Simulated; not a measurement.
# V7B4C4, a composed functional: a self-consistent calculation at fixed positions

Program: an electronic-structure code (development build), plane waves with its own PAW datasets. The cell is a known structure type with other elements put in, then strained and with its atoms displaced. It was generated, and needn't be a real material.

## Input

Lengths are in Å, energies in eV and positions fractional. Keys for the starting density, mixing and convergence are left out.

```yaml
crystal:
  lattice:
    - [0.002988, 3.062576, -0.001534]
    - [3.056819, 0.00293, 0.019424]
    - [1.430568, 1.540448, -15.279502]
  atoms:
    - { symbol: V, position: [0.648221, 0.629303, 0.707215] }
    - { symbol: V, position: [0.34315, 0.364828, 0.294748] }
    - { symbol: B, position: [0.559704, 0.549629, 0.884772] }
    - { symbol: B, position: [0.44318, 0.448792, 0.115264] }
    - { symbol: V, position: [0.224202, 0.22378, 0.569554] }
    - { symbol: V, position: [0.79346, 0.796331, 0.428605] }
    - { symbol: B, position: [0.52652, 0.014909, 0.942635] }
    - { symbol: B, position: [0.463326, 0.96516, 0.057876] }
    - { symbol: C, position: [0.146452, 0.140507, 0.706738] }
    - { symbol: C, position: [0.848525, 0.852818, 0.296556] }
    - { symbol: V, position: [0.092748, 0.094201, 0.837278] }
    - { symbol: V, position: [0.929752, 0.911711, 0.166832] }
    - { symbol: V, position: [0.99561, 0.493777, 0.998977] }
    - { symbol: C, position: [0.714341, 0.722212, 0.56693] }
    - { symbol: C, position: [0.283282, 0.272915, 0.431279] }
kpoints:
  mp_grid: { grid: [6, 6, 2], shift: [0.0, 0.0, 0.5] }
magnetization:
  spin_polarized: false
scf:
  occupations: { method: fermi_dirac }
  lower_state_search: "off"
hamiltonian:
  pseudopotentials: { kind: paw }
  xc: { exchange: { b88: 0.85, rpbe: 0.15 }, correlation: lyp }
basis:
  ecutwfc: 420
```

## Result

- Free energy: -22071.6051 eV per cell, -1471.4403 eV per atom (its zero depends on the PAW datasets)
- Energy extrapolated to zero smearing: -22071.4981 eV per cell
- Valence electrons: 119
- k-points at the start of the run: 36
- Spin: not polarised

Electrons near each atom are the smooth valence density's integral over a sphere (radii in Å: V 1.40, B 1.15, C 1.06). The spheres may overlap, only waves up to 11 Å⁻¹ are summed, and the values aren't ionic charges.

| Atom | Electrons |
|---|---|
| V 1 | 12.54 |
| V 2 | 12.60 |
| B 3 | 3.29 |
| B 4 | 3.25 |
| V 5 | 12.68 |
| V 6 | 12.77 |
| B 7 | 3.50 |
| B 8 | 3.46 |
| C 9 | 3.97 |
| C 10 | 4.01 |
| V 11 | 12.78 |
| V 12 | 12.73 |
| V 13 | 12.73 |
| C 14 | 3.89 |
| C 15 | 3.92 |

Long-wave Fourier components of the smooth valence density, as its integral over the cell times exp(-iG·r), in electrons:

| h k l | d, Å | Re | Im |
|---|---|---|---|
| 0 0 1 | 15.287 | -3.69 | -0.20 |
| 0 0 2 | 7.644 | -1.53 | 1.06 |
| 0 0 3 | 5.096 | 2.44 | 0.48 |
| 0 0 4 | 3.822 | 2.57 | 0.37 |
| 0 0 5 | 3.058 | 4.08 | 0.93 |
| 1 0 1 | 3.048 | 12.5 | -1.44 |
| 1 0 0 | 3.047 | 13.4 | -1.33 |
| 0 1 0 | 3.045 | 0.53 | -0.83 |
| 0 1 1 | 3.038 | 3.13 | -1.01 |
| 0 1 -1 | 2.938 | -5.14 | 0.85 |
| 1 0 2 | 2.934 | 8.06 | 1.02 |
| 1 0 -1 | 2.932 | 8.86 | 1.11 |
| 0 1 2 | 2.917 | -1.47 | 0.36 |
| 0 1 -2 | 2.748 | -6.72 | -1.19 |

This state isn't known to be the ground state.
